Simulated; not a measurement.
# NbCrF6, PBE +U: a self-consistent calculation at fixed positions

Program: an electronic-structure code (development build), plane waves with its own PAW datasets. The cell is strained, with displaced atoms. It was generated, and needn't be a real material.

## Input

Lengths are in Å, energies in eV and positions fractional. Keys for the starting density, mixing and convergence are left out.

```yaml
crystal:
  lattice:
    - [0.065404, 5.597698, -0.027028]
    - [5.648509, 0.065404, -0.061773]
    - [2.904081, 2.85217, -4.195329]
  atoms:
    - { symbol: Nb, position: [0.012042, 0.996346, 0.989585] }
    - { symbol: Cr, position: [0.498936, 0.500854, 0.003595] }
    - { symbol: F, position: [0.251986, 0.251302, 0.992888] }
    - { symbol: F, position: [0.251157, 0.757745, 0.00058] }
    - { symbol: F, position: [0.746936, 0.755047, 0.008369] }
    - { symbol: F, position: [0.758834, 0.243562, 0.009592] }
    - { symbol: F, position: [0.222083, 0.223188, 0.56868] }
    - { symbol: F, position: [0.774348, 0.793031, 0.426536] }
kpoints:
  mp_grid: { grid: [4, 4, 4], shift: [0.5, 0.5, 0.0] }
magnetization:
  spin_polarized: true
scf:
  occupations: { method: fermi_dirac }
hamiltonian:
  pseudopotentials: { kind: paw }
  xc: pbe
  hubbard:
    projectors: all-electron-ortho-atomic
    sites:
      - { species: Cr, l: d, u_eff: 5.47 }
      - { species: Nb, l: d, u_eff: 0.61 }
basis:
  ecutwfc: 420
```

## Result

- Free energy: -12782.2058 eV per cell, -1597.7757 eV per atom (its zero depends on the PAW datasets)
- Energy extrapolated to zero smearing: -12782.1981 eV per cell
- Valence electrons: 69
- k-points at the start of the run: 32
- Spin: collinear
- Total spin moment of the cell: about 3.0 μB

Electrons near each atom are the smooth valence density's integral over a sphere (radii in Å: Nb 1.40, Cr 1.40, F 0.96). The spheres may overlap, only waves up to 11 Å⁻¹ are summed, and the values aren't ionic charges. The spin moments are the program's own, from other spheres that don't overlap.

| Atom | Electrons | Spin moment, μB |
|---|---|---|
| Nb 1 | 12.85 | -0.35 |
| Cr 2 | 13.14 | 3.12 |
| F 3 | 6.77 | -0.02 |
| F 4 | 6.83 | -0.04 |
| F 5 | 6.78 | -0.03 |
| F 6 | 6.78 | -0.03 |
| F 7 | 6.85 | 0.02 |
| F 8 | 6.81 | 0.02 |

Long-wave Fourier components of the smooth valence density, as its integral over the cell times exp(-iG·r), in electrons:

| h k l | d, Å | Re | Im |
|---|---|---|---|
| 0 1 1 | 4.717 | 1.82 | 0.92 |
| 1 0 1 | 4.660 | 2.62 | 0.12 |
| 0 1 0 | 4.621 | 1.45 | 0.11 |
| 1 0 0 | 4.620 | 0.12 | -0.70 |
| 0 0 1 | 4.150 | 33.3 | -0.31 |
| 1 1 1 | 4.021 | 31.4 | -1.00 |
| 1 -1 0 | 3.930 | 31.1 | 0.70 |
| 1 1 2 | 2.921 | 6.17 | -0.60 |
| 1 -1 -1 | 2.866 | 5.43 | -0.96 |
| 1 1 0 | 2.856 | 5.47 | -0.13 |
| 1 -1 1 | 2.841 | 6.05 | -0.19 |
| 0 2 1 | 2.823 | 4.56 | 0.38 |
| 2 0 1 | 2.798 | 4.51 | 0.75 |
| 0 1 2 | 2.506 | -7.93 | 1.41 |

This state isn't known to be the ground state.
